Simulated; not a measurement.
# Cu2Bi4S8K2, a composed functional: a self-consistent calculation at fixed positions

Program: an electronic-structure code (development build), plane waves with its own PAW datasets. The cell is a slab in vacuum. It was generated, and needn't be a real material.

## Input

Lengths are in Å, energies in eV and positions fractional. Keys for the starting density, mixing and convergence are left out.

```yaml
crystal:
  lattice:
    - [14.169412, 0.0, 0.0]
    - [0.086966, -6.75786, 0.0]
    - [0.0, 0.0, 12.693382]
  atoms:
    - { symbol: Cu, position: [0.51721, 0.786568, 0.167998], spin: 1.0 }
    - { symbol: Cu, position: [0.0254, 0.324887, 0.071034], spin: 1.0 }
    - { symbol: Bi, position: [0.831731, 0.352298, 0.232562] }
    - { symbol: Bi, position: [0.320608, 0.781786, 0.005716] }
    - { symbol: S, position: [0.374275, 0.593241, 0.19498] }
    - { symbol: S, position: [0.869658, 0.522119, 0.04271] }
    - { symbol: S, position: [0.642468, 0.552875, 0.204578] }
    - { symbol: S, position: [0.137997, 0.547591, 0.041489] }
    - { symbol: Bi, position: [0.70725, 0.698288, 0.027643] }
    - { symbol: Bi, position: [0.208804, 0.420717, 0.222003] }
    - { symbol: S, position: [0.772637, 0.036387, 0.13105] }
    - { symbol: S, position: [0.272746, 0.110289, 0.114848] }
    - { symbol: K, position: [0.998483, 0.855654, 0.149199] }
    - { symbol: K, position: [0.495591, 0.2607, 0.086214] }
    - { symbol: S, position: [0.006257, 0.258371, 0.250277] }
    - { symbol: S, position: [0.510123, 0.012554, 0.291604] }
kpoints:
  mp_grid: { grid: [2, 3, 1], shift: [0.5, 0.5, 0.0] }
magnetization:
  spin_polarized: true
scf:
  occupations: { method: fermi_dirac }
hamiltonian:
  pseudopotentials: { kind: paw }
  xc:
    exchange: { pbe: { weight: 1.0, kappa: 1.16, mu: 0.1253 } }
    correlation: { pbe: { weight: 1.0, beta: 0.0649 } }
basis:
  ecutwfc: 420
```

## Result

- Free energy: -72202.7478 eV per cell, -4512.6717 eV per atom (its zero depends on the PAW datasets)
- Energy extrapolated to zero smearing: -72202.6036 eV per cell
- Valence electrons: 164
- k-points at the start of the run: 3
- Spin: collinear
- Total spin moment of the cell: about 1.0 μB

Electrons near each atom are the smooth valence density's integral over a sphere (radii in Å: Cu 1.40, Bi 1.40, S 1.32, K 1.40). The spheres may overlap, only waves up to 11 Å⁻¹ are summed, and the values aren't ionic charges. The spin moments are the program's own, from other spheres that don't overlap.

| Atom | Electrons | Spin moment, μB |
|---|---|---|
| Cu 1 | 18.48 | 0.15 |
| Cu 2 | 18.42 | 0.00 |
| Bi 3 | 12.68 | 0.00 |
| Bi 4 | 12.62 | 0.01 |
| S 5 | 5.17 | 0.02 |
| S 6 | 5.23 | 0.00 |
| S 7 | 5.17 | 0.03 |
| S 8 | 5.23 | 0.00 |
| Bi 9 | 12.69 | 0.00 |
| Bi 10 | 12.67 | 0.00 |
| S 11 | 5.16 | 0.01 |
| S 12 | 5.16 | 0.01 |
| K 13 | 7.83 | 0.00 |
| K 14 | 7.83 | 0.00 |
| S 15 | 5.28 | 0.00 |
| S 16 | 5.07 | 0.42 |

Long-wave Fourier components of the smooth valence density, as its integral over the cell times exp(-iG·r), in electrons:

| h k l | d, Å | Re | Im |
|---|---|---|---|
| 1 0 0 | 14.168 | 0.56 | -1.22 |
| 0 0 1 | 12.693 | 92.3 | -101 |
| 1 0 1 | 9.454 | 5.57 | -1.55 |
| 1 0 -1 | 9.454 | 1.40 | -4.42 |
| 2 0 0 | 7.084 | 10.8 | 1.27 |
| 0 1 0 | 6.758 | -25.3 | 4.79 |
| 0 0 2 | 6.347 | -5.01 | -74.2 |
| 2 0 1 | 6.186 | 2.94 | -15.0 |
| 2 0 -1 | 6.186 | 4.06 | 14.4 |
| 1 1 0 | 6.130 | -22.0 | -39.4 |
| 1 -1 0 | 6.069 | -16.0 | 40.3 |
| 0 1 1 | 5.965 | -21.9 | 28.2 |
| 0 1 -1 | 5.965 | -6.55 | -1.93 |
| 1 0 2 | 5.792 | 7.69 | -5.73 |

This state isn't known to be the ground state.
